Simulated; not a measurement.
# Cd2OK2Pb2, PBEsol: a self-consistent calculation at fixed positions

Program: an electronic-structure code (development build), plane waves with its own PAW datasets. The cell is a known structure type with other elements put in, then strained and with its atoms displaced. It was generated, and needn't be a real material.

## Input

Lengths are in Å, energies in eV and positions fractional. Keys for the starting density, mixing and convergence are left out.

```yaml
crystal:
  lattice:
    - [3.046331, 5.12739, -0.089641]
    - [-2.879924, 5.031315, -0.041036]
    - [-0.065526, -0.101712, 7.359572]
  atoms:
    - { symbol: Cd, position: [0.012253, 0.001599, 0.279354] }
    - { symbol: Cd, position: [0.989066, 0.01083, 0.724339] }
    - { symbol: O, position: [0.996714, 0.002875, 0.504106] }
    - { symbol: K, position: [0.318139, 0.330917, 0.500937] }
    - { symbol: K, position: [0.666068, 0.666925, 0.504861] }
    - { symbol: Pb, position: [0.338388, 0.34097, 0.992278] }
    - { symbol: Pb, position: [0.668573, 0.669588, 0.996101] }
kpoints:
  mp_grid: { grid: [4, 4, 3], shift: [0.5, 0.5, 0.0] }
magnetization:
  spin_polarized: false
scf:
  occupations: { method: fermi_dirac }
  lower_state_search: "off"
hamiltonian:
  pseudopotentials: { kind: paw }
  xc: pbesol
basis:
  ecutwfc: 420
```

## Result

- Free energy: -43464.1585 eV per cell, -6209.1655 eV per atom (its zero depends on the PAW datasets)
- Energy extrapolated to zero smearing: -43464.1175 eV per cell
- Valence electrons: 92
- k-points at the start of the run: 24
- Spin: not polarised

Electrons near each atom are the smooth valence density's integral over a sphere (radii in Å: Cd 1.40, O 0.95, K 1.40, Pb 1.40). The spheres may overlap, only waves up to 11 Å⁻¹ are summed, and the values aren't ionic charges.

| Atom | Electrons |
|---|---|
| Cd 1 | 19.55 |
| Cd 2 | 19.70 |
| O 3 | 6.22 |
| K 4 | 7.83 |
| K 5 | 7.83 |
| Pb 6 | 11.91 |
| Pb 7 | 11.91 |

Long-wave Fourier components of the smooth valence density, as its integral over the cell times exp(-iG·r), in electrons:

| h k l | d, Å | Re | Im |
|---|---|---|---|
| 0 0 1 | 7.357 | -2.73 | 1.41 |
| 1 0 0 | 5.189 | 22.2 | -0.11 |
| 1 1 0 | 5.076 | 21.6 | -1.32 |
| 0 1 0 | 5.046 | 21.6 | -1.11 |
| 1 0 -1 | 4.297 | -12.8 | 0.76 |
| 1 1 -1 | 4.230 | -11.7 | 1.34 |
| 1 0 1 | 4.186 | -17.1 | 0.17 |
| 0 1 1 | 4.163 | -13.5 | 0.34 |
| 0 1 -1 | 4.159 | -15.4 | 1.02 |
| 1 1 1 | 4.128 | -14.5 | 0.93 |
| 0 0 2 | 3.679 | 5.88 | 1.28 |
| 1 0 -2 | 3.041 | -34.3 | 0.17 |
| 1 1 -2 | 3.017 | -33.2 | 1.15 |
| 2 1 0 | 2.980 | 55.6 | -1.24 |

This state isn't known to be the ground state.
